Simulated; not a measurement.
# TiSe, r2SCAN: a self-consistent calculation at fixed positions

Program: an electronic-structure code (development build), plane waves with its own PAW datasets. The cell is a known structure type with other elements put in, at an estimated volume. It was generated, and needn't be a real material.

## Input

Lengths are in Å, energies in eV and positions fractional. Keys for the starting density, mixing and convergence are left out.

```yaml
crystal:
  lattice:
    - [0.0, 2.7269655, 2.7269655]
    - [2.7269655, 0.0, 2.7269655]
    - [2.7269655, 2.7269655, 0.0]
  atoms:
    - { symbol: Ti, position: [0.0, 0.0, 0.0], spin: 2.0 }
    - { symbol: Se, position: [0.5, 0.5, 0.5] }
kpoints:
  mp_grid: { grid: [6, 6, 6], shift: [0.0, 0.0, 0.0] }
magnetization:
  spin_polarized: true
scf:
  occupations: { method: fermi_dirac, width: 0.0158 }
hamiltonian:
  pseudopotentials: { kind: paw }
  xc: r2scan
basis:
  ecutwfc: 500
```

## Result

- Free energy: -7984.5626 eV per cell, -3992.2813 eV per atom (its zero depends on the PAW datasets)
- Energy extrapolated to zero smearing: -7984.5617 eV per cell
- Valence electrons: 28
- k-points at the start of the run: 112 (the crystal's symmetry wasn't imposed)
- Spin: collinear
- Total spin moment of the cell: about 1.9 μB

Electrons near each atom are the smooth valence density's integral over a sphere (radii in Å: Ti 1.40, Se 1.40). The spheres may overlap, only waves up to 11 Å⁻¹ are summed, and the values aren't ionic charges. The spin moments are the program's own, from other spheres that don't overlap.

| Atom | Electrons | Spin moment, μB |
|---|---|---|
| Ti 1 | 10.69 | 1.54 |
| Se 2 | 15.30 | 0.01 |

Long-wave Fourier components of the smooth valence density, as the integral over the cell of the density times exp(-iG·r), in electrons:

| h k l | d, Å | Re | Im |
|---|---|---|---|
| 0 0 1 | 3.149 | -3.70 | 0.00 |
| 0 1 0 | 3.149 | -3.68 | 0.00 |
| 1 0 0 | 3.149 | -3.70 | 0.00 |
| 1 1 1 | 3.149 | -3.70 | 0.00 |
| 0 1 1 | 2.727 | 17.0 | 0.00 |
| 1 0 1 | 2.727 | 17.0 | 0.00 |
| 1 1 0 | 2.727 | 17.0 | 0.00 |
| 0 1 -1 | 1.928 | 12.2 | 0.00 |
| 1 0 -1 | 1.928 | 12.1 | 0.00 |
| 1 1 2 | 1.928 | 12.1 | 0.00 |
| 1 2 1 | 1.928 | 12.2 | 0.00 |
| 1 -1 0 | 1.928 | 12.2 | 0.00 |
| 2 1 1 | 1.928 | 12.1 | 0.00 |
| 0 1 2 | 1.644 | -2.66 | 0.00 |

This state isn't known to be the ground state.
